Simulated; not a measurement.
# Mn2O6Sr2, PBE +U: a self-consistent calculation at fixed positions

Program: an electronic-structure code (development build), plane waves with its own PAW datasets. The cell is a known structure type with other elements put in, at an estimated volume. It was generated, and needn't be a real material.

## Input

Lengths are in Å, energies in eV and positions fractional. Keys for the starting density, mixing and convergence are left out.

```yaml
crystal:
  lattice:
    - [3.82782684, 0.0, 0.0]
    - [0.0, 3.82782684, 0.0]
    - [0.0, 0.0, 7.65565367]
  atoms:
    - { symbol: Mn, position: [0.0, 0.0, 0.0], spin: 3.0 }
    - { symbol: Mn, position: [0.0, 0.0, 0.5], spin: -3.0 }
    - { symbol: O, position: [0.5, 0.0, 0.0] }
    - { symbol: O, position: [0.5, 0.0, 0.5] }
    - { symbol: O, position: [0.0, 0.5, 0.0] }
    - { symbol: O, position: [0.0, 0.5, 0.5] }
    - { symbol: O, position: [0.0, 0.0, 0.25] }
    - { symbol: O, position: [0.0, 0.0, 0.75] }
    - { symbol: Sr, position: [0.5, 0.5, 0.25] }
    - { symbol: Sr, position: [0.5, 0.5, 0.75] }
kpoints:
  mp_grid: { grid: [5, 5, 3], shift: [0.0, 0.0, 0.0] }
magnetization:
  spin_polarized: true
scf:
  occupations: { method: fermi_dirac }
hamiltonian:
  pseudopotentials: { kind: paw }
  xc: pbe
  hubbard:
    projectors: all-electron-ortho-atomic
    sites: [{ species: Mn, l: d, u_eff: 4.38 }]
basis:
  ecutwfc: 420
```

## Result

- Free energy: -18292.3089 eV per cell, -1829.2309 eV per atom (its zero depends on the PAW datasets)
- Energy extrapolated to zero smearing: -18292.2437 eV per cell
- Valence electrons: 86
- k-points at the start of the run: 12
- Spin: collinear
- Total spin moment of the cell: about 0.0 μB

Electrons near each atom are the smooth valence density's integral over a sphere (radii in Å: Mn 1.40, O 0.95, Sr 1.40). The spheres may overlap, only waves up to 11 Å⁻¹ are summed, and the values aren't ionic charges. The spin moments are the program's own, from other spheres that don't overlap.

| Atom | Electrons | Spin moment, μB |
|---|---|---|
| Mn 1 | 15.62 | 2.85 |
| Mn 2 | 15.62 | -2.85 |
| O 3 | 5.71 | -0.01 |
| O 4 | 5.71 | 0.01 |
| O 5 | 5.71 | -0.01 |
| O 6 | 5.71 | 0.01 |
| O 7 | 5.71 | 0.00 |
| O 8 | 5.71 | 0.00 |
| Sr 9 | 8.11 | 0.00 |
| Sr 10 | 8.11 | 0.00 |

Long-wave Fourier components of the smooth valence density, as its integral over the cell times exp(-iG·r), in electrons:

| h k l | d, Å | Re | Im |
|---|---|---|---|
| 0 1 0 | 3.828 | 21.2 | 0.00 |
| 1 0 0 | 3.828 | 21.2 | 0.00 |
| 0 0 2 | 3.828 | 21.2 | 0.00 |
| 1 1 0 | 2.707 | 18.7 | 0.00 |
| 1 -1 0 | 2.707 | 18.7 | 0.00 |
| 0 1 2 | 2.707 | 18.8 | 0.00 |
| 0 1 -2 | 2.707 | 18.8 | 0.00 |
| 1 0 2 | 2.707 | 18.8 | 0.00 |
| 1 0 -2 | 2.707 | 18.8 | 0.00 |
| 1 1 2 | 2.210 | -10.1 | 0.00 |
| 1 1 -2 | 2.210 | -10.1 | 0.00 |
| 1 -1 2 | 2.210 | -10.1 | 0.00 |
| 1 -1 -2 | 2.210 | -10.1 | 0.00 |
| 0 2 0 | 1.914 | 35.3 | 0.00 |

This state isn't known to be the ground state.
